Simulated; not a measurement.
# F6C2Cl6Si2, a composed functional: a self-consistent calculation at fixed positions

Program: an electronic-structure code (development build), plane waves with its own PAW datasets. The cell is a crystal's, with a point defect. It was generated, and needn't be a real material.

## Input

Lengths are in Å, energies in eV and positions fractional. Keys for the starting density, mixing and convergence are left out.

```yaml
crystal:
  lattice:
    - [5.774079, 4.773368, 0.029438]
    - [5.613396, -4.573965, -0.012911]
    - [0.280162, -0.023012, -6.28843]
  atoms:
    - { symbol: F, position: [0.356261, 0.357084, 0.239857] }
    - { symbol: C, position: [0.654225, 0.644573, 0.758086] }
    - { symbol: Cl, position: [0.305439, 0.947955, 0.192383] }
    - { symbol: Cl, position: [0.044729, 0.703021, 0.805066] }
    - { symbol: Cl, position: [0.695474, 0.052414, 0.810692] }
    - { symbol: Cl, position: [0.948805, 0.306113, 0.193699] }
    - { symbol: F, position: [0.369098, 0.36945, 0.025961] }
    - { symbol: F, position: [0.632141, 0.630522, 0.973668] }
    - { symbol: Cl, position: [0.174455, 0.168709, 0.639469] }
    - { symbol: Cl, position: [0.828924, 0.818567, 0.35478] }
    - { symbol: Si, position: [0.193079, 0.187771, 0.322244] }
    - { symbol: Si, position: [0.804238, 0.811292, 0.682079] }
    - { symbol: F, position: [0.526866, 0.287989, 0.306655] }
    - { symbol: F, position: [0.715946, 0.470811, 0.685081] }
    - { symbol: F, position: [0.48269, 0.712983, 0.687188] }
    - { symbol: C, position: [0.29885, 0.521403, 0.323101] }
kpoints:
  mp_grid: { grid: [3, 3, 3], shift: [0.5, 0.0, 0.5] }
magnetization:
  spin_polarized: false
scf:
  occupations: { method: fermi_dirac }
  lower_state_search: "off"
hamiltonian:
  pseudopotentials: { kind: paw }
  xc: { exchange: r2scan, correlation: pbesol }
basis:
  ecutwfc: 500
```

## Result

- Free energy: -13159.2688 eV per cell, -822.4543 eV per atom (its zero depends on the PAW datasets)
- Energy extrapolated to zero smearing: -13159.2680 eV per cell
- Valence electrons: 100
- k-points at the start of the run: 14
- Spin: not polarised

Electrons near each atom are the smooth valence density's integral over a sphere (radii in Å: F 0.96, C 1.06, Cl 1.28, Si 1.40). The spheres may overlap, only waves up to 11 Å⁻¹ are summed, and the values aren't ionic charges.

| Atom | Electrons |
|---|---|
| F 1 | 7.57 |
| C 2 | 5.48 |
| Cl 3 | 6.32 |
| Cl 4 | 6.36 |
| Cl 5 | 6.36 |
| Cl 6 | 6.29 |
| F 7 | 6.99 |
| F 8 | 6.88 |
| Cl 9 | 6.32 |
| Cl 10 | 6.31 |
| Si 11 | 4.31 |
| Si 12 | 4.71 |
| F 13 | 6.98 |
| F 14 | 6.89 |
| F 15 | 6.88 |
| C 16 | 4.07 |

Long-wave Fourier components of the smooth valence density, as the integral over the cell of the density times exp(-iG·r), in electrons:

| h k l | d, Å | Re | Im |
|---|---|---|---|
| 1 0 0 | 7.346 | -15.5 | 1.62 |
| 0 1 0 | 7.098 | -13.1 | -2.71 |
| 0 0 1 | 6.289 | 3.10 | -0.27 |
| 1 1 0 | 5.686 | -5.45 | 0.04 |
| 1 0 1 | 4.827 | -22.9 | 0.62 |
| 0 1 1 | 4.788 | -26.2 | -0.63 |
| 1 0 -1 | 4.729 | 13.2 | -2.72 |
| 1 -1 0 | 4.671 | 25.4 | -4.22 |
| 0 1 -1 | 4.630 | 15.7 | 0.25 |
| 1 1 1 | 4.311 | 14.4 | 3.23 |
| 1 1 -1 | 4.130 | -13.9 | 0.64 |
| 1 -1 -1 | 3.766 | 3.76 | 3.76 |
| 1 -1 1 | 3.734 | -1.87 | -1.37 |
| 2 0 0 | 3.673 | -6.03 | 1.84 |

This state isn't known to be the ground state.
